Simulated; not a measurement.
# CrAgCs2Br6, r2SCAN: a self-consistent calculation at fixed positions

Program: an electronic-structure code (development build), plane waves with its own PAW datasets. The cell is a known structure type with other elements put in, at an estimated volume. It was generated, and needn't be a real material.

## Input

Lengths are in Å, energies in eV and positions fractional. Keys for the starting density, mixing and convergence are left out.

```yaml
crystal:
  lattice:
    - [0.0, 5.39630995, 5.39630995]
    - [5.39630995, 0.0, 5.39630995]
    - [5.39630995, 5.39630995, 0.0]
  atoms:
    - { symbol: Cr, position: [0.0, 0.0, 0.0], spin: 3.0 }
    - { symbol: Ag, position: [0.5, 0.5, 0.5] }
    - { symbol: Cs, position: [0.25, 0.25, 0.25] }
    - { symbol: Cs, position: [0.75, 0.75, 0.75] }
    - { symbol: Br, position: [0.768702134, 0.231297866, 0.231297866] }
    - { symbol: Br, position: [0.231297866, 0.768702134, 0.768702134] }
    - { symbol: Br, position: [0.231297866, 0.768702134, 0.231297866] }
    - { symbol: Br, position: [0.768702134, 0.231297866, 0.768702134] }
    - { symbol: Br, position: [0.231297866, 0.231297866, 0.768702134] }
    - { symbol: Br, position: [0.768702134, 0.768702134, 0.231297866] }
kpoints:
  mp_grid: { grid: [3, 3, 3], shift: [0.0, 0.0, 0.0] }
magnetization:
  spin_polarized: true
scf:
  occupations: { method: fermi_dirac, width: 0.0691 }
hamiltonian:
  pseudopotentials: { kind: paw }
  xc: r2scan
basis:
  ecutwfc: 500
```

## Result

- Free energy: -39129.3810 eV per cell, -3912.9381 eV per atom (its zero depends on the PAW datasets)
- Energy extrapolated to zero smearing: -39129.3810 eV per cell
- Valence electrons: 93
- k-points at the start of the run: 4
- Spin: collinear
- Total spin moment of the cell: about 3.0 μB

Electrons near each atom are the smooth valence density's integral over a sphere (radii in Å: Cr 1.40, Ag 1.40, Cs 1.40, Br 1.40). The spheres may overlap, only waves up to 11 Å⁻¹ are summed, and the values aren't ionic charges. The spin moments are the program's own, from other spheres that don't overlap.

| Atom | Electrons | Spin moment, μB |
|---|---|---|
| Cr 1 | 13.16 | 2.83 |
| Ag 2 | 17.80 | -0.03 |
| Cs 3 | 6.68 | 0.00 |
| Cs 4 | 6.68 | 0.00 |
| Br 5 | 6.15 | -0.01 |
| Br 6 | 6.15 | -0.01 |
| Br 7 | 6.15 | -0.01 |
| Br 8 | 6.15 | -0.01 |
| Br 9 | 6.15 | -0.01 |
| Br 10 | 6.15 | -0.01 |

Long-wave Fourier components of the smooth valence density, as its integral over the cell times exp(-iG·r), in electrons:

| h k l | d, Å | Re | Im |
|---|---|---|---|
| 0 0 1 | 6.231 | -0.56 | 0.00 |
| 0 1 0 | 6.231 | -0.56 | 0.00 |
| 1 0 0 | 6.231 | -0.56 | 0.00 |
| 1 1 1 | 6.231 | -0.56 | 0.00 |
| 0 1 1 | 5.396 | 27.2 | 0.00 |
| 1 0 1 | 5.396 | 27.2 | 0.00 |
| 1 1 0 | 5.396 | 27.2 | 0.00 |
| 0 1 -1 | 3.816 | 26.0 | 0.00 |
| 1 0 -1 | 3.816 | 26.0 | 0.00 |
| 1 1 2 | 3.816 | 26.0 | 0.00 |
| 1 2 1 | 3.816 | 26.0 | 0.00 |
| 1 -1 0 | 3.816 | 26.0 | 0.00 |
| 2 1 1 | 3.816 | 26.0 | 0.00 |
| 0 1 2 | 3.254 | -4.38 | 0.00 |

This state isn't known to be the ground state.
